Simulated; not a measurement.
# FeN2C2S2, r2SCAN +U: a self-consistent calculation at fixed positions

Program: an electronic-structure code (development build), plane waves with its own PAW datasets. The cell is a known structure type with other elements put in, at an estimated volume. It was generated, and needn't be a real material.

## Input

Lengths are in Å, energies in eV and positions fractional. Keys for the starting density, mixing and convergence are left out.

```yaml
crystal:
  lattice:
    - [0.0, 3.85374114, 0.0]
    - [5.3785019, -1.92687007, 0.0]
    - [1.63350244, 0.0, -5.951501]
  atoms:
    - { symbol: Fe, position: [0.0, 0.0, 0.0] }
    - { symbol: "N", position: [0.8555, 0.711, 0.8277] }
    - { symbol: "N", position: [0.1445, 0.289, 0.1723] }
    - { symbol: C, position: [0.7535, 0.507, 0.7722] }
    - { symbol: C, position: [0.2465, 0.493, 0.2278] }
    - { symbol: S, position: [0.6257, 0.2514, 0.7279] }
    - { symbol: S, position: [0.3743, 0.7486, 0.2721] }
kpoints:
  mp_grid: { grid: [5, 4, 3], shift: [0.5, 0.5, 0.0] }
magnetization:
  spin_polarized: true
scf:
  occupations: { method: fermi_dirac }
hamiltonian:
  pseudopotentials: { kind: paw }
  xc: r2scan
  hubbard:
    projectors: all-electron-ortho-atomic
    sites: [{ species: Fe, l: d, u_eff: 2.12 }]
basis:
  ecutwfc: 500
```

## Result

- Free energy: -7567.6129 eV per cell, -1081.0876 eV per atom (its zero depends on the PAW datasets)
- Energy extrapolated to zero smearing: -7567.6129 eV per cell
- Valence electrons: 46
- k-points at the start of the run: 30
- Spin: collinear
- Total spin moment of the cell: about 4.0 μB

Electrons near each atom are the smooth valence density's integral over a sphere (radii in Å: Fe 1.40, N 1.02, C 1.06, S 1.32). The spheres may overlap, only waves up to 11 Å⁻¹ are summed, and the values aren't ionic charges. The spin moments are the program's own, from other spheres that don't overlap.

| Atom | Electrons | Spin moment, μB |
|---|---|---|
| Fe 1 | 15.03 | 3.40 |
| N 2 | 5.23 | 0.02 |
| N 3 | 5.23 | 0.02 |
| C 4 | 4.92 | 0.01 |
| C 5 | 4.92 | 0.01 |
| S 6 | 6.04 | 0.02 |
| S 7 | 6.04 | 0.02 |

Eigenvalues of the Hubbard occupation matrices (spin up; spin down):

- Fe 1 3d: 0.98 0.99 0.99 0.99 1.00; 0.04 0.04 0.08 0.15 0.98

Long-wave Fourier components of the smooth valence density, as its integral over the cell times exp(-iG·r), in electrons:

| h k l | d, Å | Re | Im |
|---|---|---|---|
| 0 0 1 | 5.952 | 18.2 | 0.00 |
| 0 1 0 | 5.187 | 5.19 | 0.00 |
| 0 1 1 | 4.552 | 12.2 | 0.00 |
| 1 0 0 | 3.612 | 12.5 | 0.00 |
| 1 -1 0 | 3.612 | 12.5 | 0.00 |
| 0 1 -1 | 3.480 | 10.8 | 0.00 |
| 1 0 1 | 3.223 | 0.53 | 0.00 |
| 1 -1 -1 | 3.223 | 0.53 | 0.00 |
| 0 0 2 | 2.976 | -1.60 | 0.00 |
| 1 0 -1 | 2.969 | 26.1 | 0.00 |
| 1 -1 1 | 2.969 | 26.1 | 0.00 |
| 0 1 2 | 2.939 | 9.62 | 0.00 |
| 0 2 1 | 2.648 | 11.8 | 0.00 |
| 0 2 0 | 2.593 | 4.68 | 0.00 |

This state isn't known to be the ground state.
